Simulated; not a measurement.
# Er3InN, PBE with spin-orbit coupling: a self-consistent calculation at fixed positions

Program: an electronic-structure code (development build), plane waves with its own PAW datasets. The cell is a known structure type with other elements put in, at an estimated volume. It was generated, and needn't be a real material.

## Input

Lengths are in Å, energies in eV and positions fractional. Keys for the starting density, mixing and convergence are left out.

```yaml
crystal:
  lattice:
    - [4.73468, 0.0, 0.0]
    - [0.0, 4.73468, 0.0]
    - [0.0, 0.0, 4.73468]
  atoms:
    - { symbol: Er, position: [0.5, 0.5, 0.0], spin: 3, spin_axis: [1.0, 0.0, 0.0] }
    - { symbol: Er, position: [0.0, 0.5, 0.5], spin: 3, spin_axis: [1.0, 0.0, 0.0] }
    - { symbol: Er, position: [0.5, 0.0, 0.5], spin: 3, spin_axis: [1.0, 0.0, 0.0] }
    - { symbol: In, position: [0.0, 0.0, 0.0] }
    - { symbol: "N", position: [0.5, 0.5, 0.5] }
kpoints:
  mp_grid: { grid: [4, 4, 4], shift: [0.5, 0.5, 0.5] }
magnetization:
  noncollinear: true
  spin_orbit: true
scf:
  occupations: { method: fermi_dirac, width: 0.073 }
hamiltonian:
  pseudopotentials: { kind: paw_fr }
  xc: pbe
basis:
  ecutwfc: 420
```

## Result

- Free energy: -42292.4362 eV per cell, -8458.4872 eV per atom (its zero depends on the PAW datasets)
- Energy extrapolated to zero smearing: -42292.3463 eV per cell
- Valence electrons: 84
- k-points at the start of the run: 6
- Spin: spinor wavefunctions
- Total spin moment of the cell: about (7.0, 0.0, 0.0) μB

Electrons near each atom are the smooth valence density's integral over a sphere (radii in Å: Er 1.40, In 1.40, N 1.02). The spheres may overlap, only waves up to 11 Å⁻¹ are summed, and the values aren't ionic charges. The spin moments are the program's own, under a smooth weight round each atom that overlaps its neighbours', so an atom can show some of a neighbour's spin and they needn't add up to the total.

| Atom | Electrons | Spin moment (x, y, z), μB |
|---|---|---|
| Er 1 | 20.03 | 2.23, 0.00, 0.00 |
| Er 2 | 20.03 | 2.18, 0.00, 0.00 |
| Er 3 | 20.03 | 2.23, 0.00, 0.00 |
| In 4 | 11.60 | 0.02, 0.00, 0.00 |
| N 5 | 4.90 | 0.09, 0.00, 0.00 |

Long-wave Fourier components of the smooth valence density, as its integral over the cell times exp(-iG·r), in electrons:

| h k l | d, Å | Re | Im |
|---|---|---|---|
| 0 0 1 | 4.735 | -12.1 | 0.00 |
| 0 1 0 | 4.735 | -12.1 | 0.00 |
| 1 0 0 | 4.735 | -12.1 | 0.00 |
| 0 1 1 | 3.348 | -3.34 | 0.00 |
| 0 1 -1 | 3.348 | -3.34 | 0.00 |
| 1 0 1 | 3.348 | -3.34 | 0.00 |
| 1 0 -1 | 3.348 | -3.34 | 0.00 |
| 1 1 0 | 3.348 | -3.34 | 0.00 |
| 1 -1 0 | 3.348 | -3.34 | 0.00 |
| 1 1 1 | 2.734 | 44.3 | 0.00 |
| 1 1 -1 | 2.734 | 44.3 | 0.00 |
| 1 -1 1 | 2.734 | 44.3 | 0.00 |
| 1 -1 -1 | 2.734 | 44.3 | 0.00 |
| 0 0 2 | 2.367 | 44.9 | 0.00 |

This state isn't known to be the ground state. An open f shell has many self-consistent states, and a run often ends in a higher one.
